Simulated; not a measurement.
# Mg3S3Be5Se5, PBE: a self-consistent calculation at fixed positions

Program: an electronic-structure code (development build), plane waves with its own PAW datasets. The cell is a stack of two films. It was generated, and needn't be a real material.

## Input

Lengths are in Å, energies in eV and positions fractional. Keys for the starting density, mixing and convergence are left out.

```yaml
crystal:
  lattice:
    - [3.726341, 0.018506, -0.018697]
    - [1.879198, 3.215943, -0.017314]
    - [-0.124584, -0.061284, 24.82843]
  atoms:
    - { symbol: Mg, position: [0.801113, 0.729826, 0.03287] }
    - { symbol: Mg, position: [0.131545, 0.053958, 0.157067] }
    - { symbol: Mg, position: [0.373188, 0.480228, 0.288557] }
    - { symbol: S, position: [0.439457, 0.413135, 0.092222] }
    - { symbol: S, position: [0.688076, 0.779372, 0.222281] }
    - { symbol: S, position: [0.079998, 0.112697, 0.346959] }
    - { symbol: Be, position: [0.835644, 0.943966, 0.443238] }
    - { symbol: Be, position: [0.241061, 0.231332, 0.556276] }
    - { symbol: Be, position: [0.5573, 0.510233, 0.681814] }
    - { symbol: Be, position: [0.863404, 0.911842, 0.785633] }
    - { symbol: Be, position: [0.187981, 0.254425, 0.907611] }
    - { symbol: Se, position: [0.186659, 0.223195, 0.465261] }
    - { symbol: Se, position: [0.53698, 0.633885, 0.580915] }
    - { symbol: Se, position: [0.877302, 0.843297, 0.69888] }
    - { symbol: Se, position: [0.229152, 0.231273, 0.822072] }
    - { symbol: Se, position: [0.554525, 0.532818, 0.941112] }
kpoints:
  mp_grid: { grid: [6, 6, 1], shift: [0.5, 0.5, 0.0] }
magnetization:
  spin_polarized: false
scf:
  occupations: { method: fermi_dirac }
  lower_state_search: "off"
hamiltonian:
  pseudopotentials: { kind: paw }
  xc: pbe
basis:
  ecutwfc: 420
```

## Result

- Free energy: -36299.2071 eV per cell, -2268.7004 eV per atom (its zero depends on the PAW datasets)
- Energy extrapolated to zero smearing: -36299.1672 eV per cell
- Valence electrons: 138
- k-points at the start of the run: 18
- Spin: not polarised

Electrons near each atom are the smooth valence density's integral over a sphere (radii in Å: Mg 1.40, S 1.32, Be 1.31, Se 1.40). The spheres may overlap, only waves up to 11 Å⁻¹ are summed, and the values aren't ionic charges.

| Atom | Electrons |
|---|---|
| Mg 1 | 8.87 |
| Mg 2 | 8.91 |
| Mg 3 | 8.92 |
| S 4 | 5.42 |
| S 5 | 5.39 |
| S 6 | 5.27 |
| Be 7 | 1.90 |
| Be 8 | 2.21 |
| Be 9 | 2.06 |
| Be 10 | 2.00 |
| Be 11 | 2.09 |
| Se 12 | 15.29 |
| Se 13 | 15.24 |
| Se 14 | 15.34 |
| Se 15 | 15.25 |
| Se 16 | 15.19 |

Long-wave Fourier components of the smooth valence density, as its integral over the cell times exp(-iG·r), in electrons:

| h k l | d, Å | Re | Im |
|---|---|---|---|
| 0 0 1 | 24.827 | 0.29 | 10.2 |
| 0 0 2 | 12.414 | 3.75 | -2.17 |
| 0 0 3 | 8.276 | -3.39 | 5.46 |
| 0 0 4 | 6.207 | 6.35 | 2.38 |
| 0 0 5 | 4.965 | -5.54 | -1.67 |
| 0 0 6 | 4.138 | 4.51 | 13.8 |
| 0 0 7 | 3.547 | 15.9 | -1.49 |
| 1 1 0 | 3.236 | -7.98 | -13.7 |
| 1 1 -1 | 3.213 | 6.94 | 11.6 |
| 1 0 0 | 3.208 | -6.62 | -10.9 |
| 0 1 0 | 3.207 | -9.73 | 0.51 |
| 1 1 1 | 3.204 | -0.41 | -4.00 |
| 1 0 -1 | 3.184 | 5.22 | 9.52 |
| 0 1 -1 | 3.182 | 0.94 | 4.62 |

This state isn't known to be the ground state.
